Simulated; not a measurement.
# ErTaBa2O6, PBE +U: a self-consistent calculation at fixed positions

Program: an electronic-structure code (development build), plane waves with its own PAW datasets. The cell is a known structure type with other elements put in, at an estimated volume. It was generated, and needn't be a real material.

## Input

Lengths are in Å, energies in eV and positions fractional. Keys for the starting density, mixing and convergence are left out.

```yaml
crystal:
  lattice:
    - [0.0, 4.23222212, 4.23222212]
    - [4.23222212, 0.0, 4.23222212]
    - [4.23222212, 4.23222212, 0.0]
  atoms:
    - { symbol: Er, position: [0.0, 0.0, 0.0] }
    - { symbol: Ta, position: [0.5, 0.5, 0.5] }
    - { symbol: Ba, position: [0.25, 0.25, 0.25] }
    - { symbol: Ba, position: [0.75, 0.75, 0.75] }
    - { symbol: O, position: [0.74, 0.26, 0.26] }
    - { symbol: O, position: [0.26, 0.74, 0.26] }
    - { symbol: O, position: [0.26, 0.74, 0.74] }
    - { symbol: O, position: [0.74, 0.26, 0.74] }
    - { symbol: O, position: [0.26, 0.26, 0.74] }
    - { symbol: O, position: [0.74, 0.74, 0.26] }
kpoints:
  mp_grid: { grid: [4, 4, 4], shift: [0.0, 0.0, 0.0] }
magnetization:
  spin_polarized: true
scf:
  occupations: { method: cold, width: 0.1332 }
hamiltonian:
  pseudopotentials: { kind: paw }
  xc: pbe
  hubbard:
    projectors: all-electron-ortho-atomic
    sites: [{ species: Er, l: f, u_eff: 2.37 }]
basis:
  ecutwfc: 420
```

## Result

- Free energy: -37339.1989 eV per cell, -3733.9199 eV per atom (its zero depends on the PAW datasets)
- Energy extrapolated to zero smearing: -37339.1989 eV per cell
- Valence electrons: 91
- k-points at the start of the run: 36 (the crystal's symmetry wasn't imposed)
- Spin: collinear
- Total spin moment of the cell: about 3.0 μB

Electrons near each atom are the smooth valence density's integral over a sphere (radii in Å: Er 1.40, Ta 1.40, Ba 1.40, O 0.95). The spheres may overlap, only waves up to 11 Å⁻¹ are summed, and the values aren't ionic charges. The spin moments are the program's own, from other spheres that don't overlap.

| Atom | Electrons | Spin moment, μB |
|---|---|---|
| Er 1 | 20.24 | 2.92 |
| Ta 2 | 11.64 | 0.00 |
| Ba 3 | 7.36 | 0.00 |
| Ba 4 | 7.36 | 0.00 |
| O 5 | 5.71 | 0.01 |
| O 6 | 5.71 | 0.01 |
| O 7 | 5.71 | 0.01 |
| O 8 | 5.71 | 0.01 |
| O 9 | 5.71 | 0.01 |
| O 10 | 5.71 | 0.01 |

Eigenvalues of the Hubbard occupation matrices (spin up; spin down):

- Er 1 4f: 1.00 1.00 1.00 1.00 1.00 1.00 1.00; 0.01 0.03 0.03 1.00 1.00 1.00 1.00

Long-wave Fourier components of the smooth valence density, as its integral over the cell times exp(-iG·r), in electrons:

| h k l | d, Å | Re | Im |
|---|---|---|---|
| 0 0 1 | 4.887 | 6.59 | 0.00 |
| 0 1 0 | 4.887 | 6.58 | 0.00 |
| 1 0 0 | 4.887 | 6.59 | 0.00 |
| 1 1 1 | 4.887 | 6.59 | 0.00 |
| 0 1 1 | 4.232 | 25.6 | 0.00 |
| 1 0 1 | 4.232 | 25.6 | 0.00 |
| 1 1 0 | 4.232 | 25.6 | 0.00 |
| 0 1 -1 | 2.993 | 18.6 | 0.00 |
| 1 0 -1 | 2.993 | 18.6 | 0.00 |
| 1 1 2 | 2.993 | 18.6 | 0.00 |
| 1 2 1 | 2.993 | 18.6 | 0.00 |
| 1 -1 0 | 2.993 | 18.6 | 0.00 |
| 2 1 1 | 2.993 | 18.6 | 0.00 |
| 0 1 2 | 2.552 | 8.12 | 0.00 |

This state isn't known to be the ground state. An open f shell has many self-consistent states, and a run often ends in a higher one.
